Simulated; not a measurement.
# As8Ca4Zn8, a composed functional: a self-consistent calculation at fixed positions

Program: an electronic-structure code (development build), plane waves with its own PAW datasets. The cell is strained, with displaced atoms. It was generated, and needn't be a real material.

## Input

Lengths are in Å, energies in eV and positions fractional. Keys for the starting density, mixing and convergence are left out.

```yaml
crystal:
  lattice:
    - [4.118842, -0.063524, -7.055037]
    - [-4.113407, 7.206056, 0.068553]
    - [4.10069, 0.05932, 7.044259]
  atoms:
    - { symbol: As, position: [0.0183, 0.331755, 0.300894] }
    - { symbol: As, position: [0.019958, 0.826194, 0.288784] }
    - { symbol: As, position: [0.539669, 0.326784, 0.809107] }
    - { symbol: As, position: [0.514297, 0.833821, 0.777669] }
    - { symbol: As, position: [0.466144, 0.172543, 0.217238] }
    - { symbol: As, position: [0.47541, 0.657526, 0.214475] }
    - { symbol: As, position: [0.956436, 0.174348, 0.681049] }
    - { symbol: As, position: [0.972482, 0.653525, 0.708422] }
    - { symbol: Ca, position: [0.005916, 0.994779, 0.00099] }
    - { symbol: Ca, position: [0.972608, 0.484053, 0.98258] }
    - { symbol: Ca, position: [0.498233, 0.986395, 0.492065] }
    - { symbol: Ca, position: [0.500937, 0.504971, 0.517482] }
    - { symbol: Zn, position: [0.368917, 0.353672, 0.991337] }
    - { symbol: Zn, position: [0.355754, 0.848773, 0.978754] }
    - { symbol: Zn, position: [0.829473, 0.33078, 0.473332] }
    - { symbol: Zn, position: [0.858157, 0.854717, 0.489154] }
    - { symbol: Zn, position: [0.142508, 0.166988, 0.511705] }
    - { symbol: Zn, position: [0.161992, 0.681659, 0.546448] }
    - { symbol: Zn, position: [0.633632, 0.141385, 0.005264] }
    - { symbol: Zn, position: [0.635975, 0.659173, 0.003359] }
kpoints:
  mp_grid: { grid: [3, 3, 3], shift: [0.5, 0.0, 0.0] }
magnetization:
  spin_polarized: false
scf:
  occupations: { method: gaussian, width: 0.0714 }
  lower_state_search: "off"
hamiltonian:
  pseudopotentials: { kind: paw }
  xc:
    exchange: { pbe: { weight: 1.0, kappa: 0.81, mu: 0.1641 } }
    correlation: pbe
basis:
  ecutwfc: 420
```

## Result

- Free energy: -72200.4068 eV per cell, -3610.0203 eV per atom (its zero depends on the PAW datasets)
- Energy extrapolated to zero smearing: -72200.4068 eV per cell
- Valence electrons: 256
- k-points at the start of the run: 14
- Spin: not polarised

Electrons near each atom are the smooth valence density's integral over a sphere (radii in Å: As 1.40, Ca 1.40, Zn 1.40). The spheres may overlap, only waves up to 11 Å⁻¹ are summed, and the values aren't ionic charges.

| Atom | Electrons |
|---|---|
| As 1 | 14.21 |
| As 2 | 14.22 |
| As 3 | 14.29 |
| As 4 | 14.42 |
| As 5 | 14.29 |
| As 6 | 14.23 |
| As 7 | 14.28 |
| As 8 | 14.26 |
| Ca 9 | 8.41 |
| Ca 10 | 8.46 |
| Ca 11 | 8.46 |
| Ca 12 | 8.43 |
| Zn 13 | 11.34 |
| Zn 14 | 11.30 |
| Zn 15 | 11.56 |
| Zn 16 | 11.33 |
| Zn 17 | 11.35 |
| Zn 18 | 11.48 |
| Zn 19 | 11.41 |
| Zn 20 | 11.30 |

Long-wave Fourier components of the smooth valence density, as its integral over the cell times exp(-iG·r), in electrons:

| h k l | d, Å | Re | Im |
|---|---|---|---|
| 0 1 0 | 7.203 | 0.45 | -0.77 |
| 1 0 -1 | 7.049 | -38.2 | -0.07 |
| 1 -1 0 | 6.399 | -4.39 | -0.74 |
| 0 0 1 | 6.383 | -3.18 | 2.97 |
| 1 0 0 | 6.351 | -3.95 | 3.46 |
| 0 1 -1 | 6.343 | 0.92 | 2.84 |
| 1 -1 -1 | 5.082 | 1.76 | 1.33 |
| 1 1 -1 | 4.995 | -3.65 | 2.38 |
| 1 -1 1 | 4.110 | 0.06 | -14.3 |
| 1 -2 0 | 3.997 | -2.98 | 0.41 |
| 0 1 1 | 3.991 | -6.62 | -0.93 |
| 0 2 -1 | 3.962 | 6.73 | 0.66 |
| 1 1 0 | 3.962 | 5.72 | -2.66 |
| 2 -1 -1 | 3.946 | 0.21 | -2.74 |

This state isn't known to be the ground state.
